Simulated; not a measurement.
# Rb2Gd2S4, r2SCAN: a self-consistent calculation at fixed positions

Program: an electronic-structure code (development build), plane waves with its own PAW datasets. The cell is a known structure type with other elements put in, at an estimated volume. It was generated, and needn't be a real material.

## Input

Lengths are in Å, energies in eV and positions fractional. Keys for the starting density, mixing and convergence are left out.

```yaml
crystal:
  lattice:
    - [0.0, 4.67306201, 7.87688285]
    - [-2.02349862, 3.50479875, 0.0]
    - [4.04699724, 2.33653548, -7.87688285]
  atoms:
    - { symbol: Rb, position: [0.0, 0.0, 0.0] }
    - { symbol: Rb, position: [0.5, 0.0, 0.5] }
    - { symbol: Gd, position: [0.0, 0.0, 0.5], spin: 7.0 }
    - { symbol: Gd, position: [0.5, 0.0, 0.0], spin: -7.0 }
    - { symbol: S, position: [0.4672, 0.5328, 0.7664] }
    - { symbol: S, position: [0.9672, 0.5328, 0.2664] }
    - { symbol: S, position: [0.0328, 0.4672, 0.7336] }
    - { symbol: S, position: [0.5328, 0.4672, 0.2336] }
kpoints:
  mp_grid: { grid: [3, 5, 3], shift: [0.5, 0.5, 0.0] }
magnetization:
  spin_polarized: true
scf:
  occupations: { method: fermi_dirac }
hamiltonian:
  pseudopotentials: { kind: paw }
  xc: r2scan
basis:
  ecutwfc: 500
```

## Result

- Free energy: -28888.5873 eV per cell, -3611.0734 eV per atom (its zero depends on the PAW datasets)
- Energy extrapolated to zero smearing: -28888.5873 eV per cell
- Valence electrons: 78
- k-points at the start of the run: 23
- Spin: collinear
- Total spin moment of the cell: about 0.0 μB

Electrons near each atom are the smooth valence density's integral over a sphere (radii in Å: Rb 1.40, Gd 1.40, S 1.32). The spheres may overlap, only waves up to 11 Å⁻¹ are summed, and the values aren't ionic charges. The spin moments are the program's own, from other spheres that don't overlap.

| Atom | Electrons | Spin moment, μB |
|---|---|---|
| Rb 1 | 7.48 | 0.00 |
| Rb 2 | 7.48 | 0.00 |
| Gd 3 | 15.58 | 6.98 |
| Gd 4 | 15.58 | -6.98 |
| S 5 | 5.39 | 0.01 |
| S 6 | 5.39 | -0.01 |
| S 7 | 5.39 | -0.01 |
| S 8 | 5.39 | 0.01 |

Long-wave Fourier components of the smooth valence density, as its integral over the cell times exp(-iG·r), in electrons:

| h k l | d, Å | Re | Im |
|---|---|---|---|
| 1 0 -1 | 7.877 | -23.5 | 0.00 |
| 2 0 -2 | 3.938 | 23.3 | 0.00 |
| 1 0 1 | 3.467 | -11.8 | 0.00 |
| 1 1 -1 | 3.467 | -11.8 | 0.00 |
| 1 1 1 | 3.467 | -11.8 | 0.00 |
| 0 0 2 | 3.360 | 19.6 | 0.00 |
| 0 1 0 | 3.360 | 19.6 | 0.00 |
| 2 1 0 | 3.360 | 19.6 | 0.00 |
| 2 0 0 | 3.014 | 39.2 | 0.00 |
| 0 1 2 | 3.014 | 39.2 | 0.00 |
| 2 1 -2 | 3.014 | 39.2 | 0.00 |
| 1 0 -3 | 2.815 | -7.24 | 0.00 |
| 1 -1 -1 | 2.815 | -7.24 | 0.00 |
| 3 1 -1 | 2.815 | -7.24 | 0.00 |

This state isn't known to be the ground state.
